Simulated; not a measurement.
# TmGa6, PBE +U: a self-consistent calculation at fixed positions

Program: an electronic-structure code (development build), plane waves with its own PAW datasets. The cell is a known structure type with other elements put in, at an estimated volume. It was generated, and needn't be a real material.

## Input

Lengths are in Å, energies in eV and positions fractional. Keys for the starting density, mixing and convergence are left out.

```yaml
crystal:
  lattice:
    - [5.2658252, 0.0, 0.0]
    - [0.0, 5.2658252, 0.0]
    - [0.0, 0.0, 5.2658252]
  atoms:
    - { symbol: Tm, position: [0.0, 0.0, 0.0], spin: 2.0 }
    - { symbol: Ga, position: [0.5, 0.5, 0.207] }
    - { symbol: Ga, position: [0.5, 0.5, 0.793] }
    - { symbol: Ga, position: [0.207, 0.5, 0.5] }
    - { symbol: Ga, position: [0.793, 0.5, 0.5] }
    - { symbol: Ga, position: [0.5, 0.207, 0.5] }
    - { symbol: Ga, position: [0.5, 0.793, 0.5] }
kpoints:
  mp_grid: { grid: [4, 4, 4], shift: [0.5, 0.5, 0.5] }
magnetization:
  spin_polarized: true
scf:
  occupations: { method: cold, width: 0.0517 }
hamiltonian:
  pseudopotentials: { kind: paw }
  xc: pbe
  hubbard:
    projectors: all-electron-ortho-atomic
    sites: [{ species: Tm, l: f, u_eff: 5.48 }]
basis:
  ecutwfc: 420
```

## Result

- Free energy: -35601.4691 eV per cell, -5085.9242 eV per atom (its zero depends on the PAW datasets)
- Energy extrapolated to zero smearing: -35601.4691 eV per cell
- Valence electrons: 101
- k-points at the start of the run: 4
- Spin: collinear
- Total spin moment of the cell: about 1.0 μB

Electrons near each atom are the smooth valence density's integral over a sphere (radii in Å: Tm 1.40, Ga 1.40). The spheres may overlap, only waves up to 11 Å⁻¹ are summed, and the values aren't ionic charges. The spin moments are the program's own, from other spheres that don't overlap.

| Atom | Electrons | Spin moment, μB |
|---|---|---|
| Tm 1 | 20.70 | 1.01 |
| Ga 2 | 13.14 | 0.00 |
| Ga 3 | 13.14 | 0.00 |
| Ga 4 | 13.14 | 0.00 |
| Ga 5 | 13.14 | 0.00 |
| Ga 6 | 13.14 | 0.00 |
| Ga 7 | 13.14 | 0.00 |

Eigenvalues of the Hubbard occupation matrices (spin up; spin down):

- Tm 1 4f: 1.00 1.00 1.00 1.00 1.00 1.00 1.00; 0.00 1.00 1.00 1.00 1.00 1.00 1.00

Long-wave Fourier components of the smooth valence density, as its integral over the cell times exp(-iG·r), in electrons:

| h k l | d, Å | Re | Im |
|---|---|---|---|
| 0 0 1 | 5.266 | -19.8 | 0.00 |
| 0 1 0 | 5.266 | -19.8 | 0.00 |
| 1 0 0 | 5.266 | -19.8 | 0.00 |
| 0 1 1 | 3.724 | 26.9 | 0.00 |
| 0 1 -1 | 3.724 | 26.9 | 0.00 |
| 1 0 1 | 3.724 | 26.9 | 0.00 |
| 1 0 -1 | 3.724 | 26.9 | 0.00 |
| 1 1 0 | 3.724 | 26.9 | 0.00 |
| 1 -1 0 | 3.724 | 26.9 | 0.00 |
| 1 1 1 | 3.040 | 30.7 | 0.00 |
| 1 1 -1 | 3.040 | 30.7 | 0.00 |
| 1 -1 1 | 3.040 | 30.7 | 0.00 |
| 1 -1 -1 | 3.040 | 30.7 | 0.00 |
| 0 0 2 | 2.633 | 33.9 | 0.00 |

This state isn't known to be the ground state. An open f shell has many self-consistent states, and a run often ends in a higher one.
